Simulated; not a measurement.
# B2Sr2P4K4, PBEsol: a self-consistent calculation at fixed positions

Program: an electronic-structure code (development build), plane waves with its own PAW datasets. The cell is a known structure type with other elements put in, then strained and with its atoms displaced. It was generated, and needn't be a real material.

## Input

Lengths are in Å, energies in eV and positions fractional. Keys for the starting density, mixing and convergence are left out.

```yaml
crystal:
  lattice:
    - [0.070221, -0.016039, 6.342744]
    - [6.54352, 0.058945, 0.072546]
    - [3.301227, 7.180907, -3.153253]
  atoms:
    - { symbol: B, position: [0.742736, 0.506703, 0.971079] }
    - { symbol: B, position: [0.293612, 0.489082, 0.014124] }
    - { symbol: Sr, position: [0.22967, 0.014823, 0.006281] }
    - { symbol: Sr, position: [0.751536, 0.976789, 0.993009] }
    - { symbol: P, position: [0.582215, 0.603926, 0.192218] }
    - { symbol: P, position: [0.4452, 0.404682, 0.824392] }
    - { symbol: P, position: [0.923619, 0.769588, 0.821686] }
    - { symbol: P, position: [0.0886, 0.205493, 0.188471] }
    - { symbol: K, position: [0.811742, 0.447111, 0.627757] }
    - { symbol: K, position: [0.177139, 0.581695, 0.35181] }
    - { symbol: K, position: [0.655843, 0.057565, 0.357811] }
    - { symbol: K, position: [0.310305, 0.946107, 0.631814] }
kpoints:
  mp_grid: { grid: [3, 3, 3], shift: [0.5, 0.5, 0.0] }
magnetization:
  spin_polarized: false
scf:
  occupations: { method: methfessel_paxton, width: 0.132 }
  lower_state_search: "off"
hamiltonian:
  pseudopotentials: { kind: paw }
  xc: pbesol
basis:
  ecutwfc: 420
```

## Result

- Free energy: -16313.2934 eV per cell, -1359.4411 eV per atom (its zero depends on the PAW datasets)
- Energy extrapolated to zero smearing: -16313.2919 eV per cell
- Valence electrons: 82
- k-points at the start of the run: 14
- Spin: not polarised

Electrons near each atom are the smooth valence density's integral over a sphere (radii in Å: B 1.15, Sr 1.40, P 1.39, K 1.40). The spheres may overlap, only waves up to 11 Å⁻¹ are summed, and the values aren't ionic charges.

| Atom | Electrons |
|---|---|
| B 1 | 2.31 |
| B 2 | 2.24 |
| Sr 3 | 8.27 |
| Sr 4 | 8.27 |
| P 5 | 4.40 |
| P 6 | 4.48 |
| P 7 | 4.41 |
| P 8 | 4.37 |
| K 9 | 7.88 |
| K 10 | 7.87 |
| K 11 | 7.87 |
| K 12 | 7.87 |

Long-wave Fourier components of the smooth valence density, as its integral over the cell times exp(-iG·r), in electrons:

| h k l | d, Å | Re | Im |
|---|---|---|---|
| 0 0 1 | 7.143 | 8.65 | -1.10 |
| 0 1 1 | 5.989 | 6.23 | -0.91 |
| 0 1 0 | 5.907 | 6.29 | 1.73 |
| 1 0 -1 | 5.808 | 3.01 | -0.31 |
| 1 0 0 | 5.785 | -0.76 | 0.01 |
| 1 1 0 | 4.605 | -0.80 | -0.76 |
| 1 -1 -1 | 4.503 | 1.42 | 0.28 |
| 1 1 1 | 3.886 | 9.96 | 1.76 |
| 0 1 2 | 3.883 | 8.48 | -0.81 |
| 1 1 -1 | 3.855 | -7.60 | 0.54 |
| 1 -1 -2 | 3.838 | 11.6 | 0.71 |
| 1 0 -2 | 3.818 | 2.46 | 1.57 |
| 0 1 -1 | 3.817 | 8.36 | 0.56 |
| 1 0 1 | 3.798 | -1.07 | 0.60 |

This state isn't known to be the ground state.
